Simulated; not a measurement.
# Cl6Ir2, a composed functional: a self-consistent calculation at fixed positions

Program: an electronic-structure code (development build), plane waves with its own PAW datasets. The cell is a known structure type with other elements put in, at an estimated volume. It was generated, and needn't be a real material.

## Input

Lengths are in Å, energies in eV and positions fractional. Keys for the starting density, mixing and convergence are left out.

```yaml
crystal:
  lattice:
    - [6.07090798, 0.0, 0.0]
    - [3.0354545, -5.29036343, 0.0]
    - [1.95877335, 0.0, -5.78693426]
  atoms:
    - { symbol: Cl, position: [0.419, 0.656, 0.228] }
    - { symbol: Cl, position: [0.925, 0.656, 0.772] }
    - { symbol: Cl, position: [0.581, 0.344, 0.772] }
    - { symbol: Cl, position: [0.075, 0.344, 0.228] }
    - { symbol: Ir, position: [0.167, 0.666, 0.0] }
    - { symbol: Ir, position: [0.833, 0.334, 0.0] }
    - { symbol: Cl, position: [0.233, 0.0, 0.774] }
    - { symbol: Cl, position: [0.767, 0.0, 0.226] }
kpoints:
  mp_grid: { grid: [4, 4, 3], shift: [0.0, 0.5, 0.5] }
magnetization:
  spin_polarized: false
scf:
  occupations: { method: methfessel_paxton, width: 0.2516 }
  lower_state_search: "off"
hamiltonian:
  pseudopotentials: { kind: paw }
  xc: { exchange: r2scan, correlation: pbesol }
basis:
  ecutwfc: 500
```

## Result

- Free energy: -30449.2380 eV per cell, -3806.1547 eV per atom (its zero depends on the PAW datasets)
- Energy extrapolated to zero smearing: -30449.2380 eV per cell
- Valence electrons: 76
- k-points at the start of the run: 16
- Spin: not polarised

Electrons near each atom are the smooth valence density's integral over a sphere (radii in Å: Cl 1.28, Ir 1.40). The spheres may overlap, only waves up to 11 Å⁻¹ are summed, and the values aren't ionic charges.

| Atom | Electrons |
|---|---|
| Cl 1 | 6.30 |
| Cl 2 | 6.30 |
| Cl 3 | 6.30 |
| Cl 4 | 6.30 |
| Ir 5 | 15.95 |
| Ir 6 | 15.95 |
| Cl 7 | 6.28 |
| Cl 8 | 6.28 |

Long-wave Fourier components of the smooth valence density, as its integral over the cell times exp(-iG·r), in electrons:

| h k l | d, Å | Re | Im |
|---|---|---|---|
| 0 0 1 | 5.787 | 33.7 | 0.00 |
| 0 1 0 | 5.290 | -15.3 | 0.00 |
| 1 0 0 | 5.053 | 15.0 | 0.00 |
| 1 1 0 | 5.053 | 15.0 | 0.00 |
| 1 0 1 | 4.483 | 13.6 | 0.00 |
| 1 1 1 | 4.483 | 13.6 | 0.00 |
| 0 1 1 | 3.905 | -12.1 | 0.00 |
| 0 1 -1 | 3.905 | -12.1 | 0.00 |
| 1 0 -1 | 3.365 | 10.5 | 0.00 |
| 1 1 -1 | 3.365 | 10.5 | 0.00 |
| 1 2 0 | 3.006 | -19.4 | 0.00 |
| 1 -1 0 | 3.006 | -19.4 | 0.00 |
| 2 1 1 | 2.984 | 17.7 | 0.00 |
| 0 0 2 | 2.893 | 0.35 | 0.00 |

This state isn't known to be the ground state.
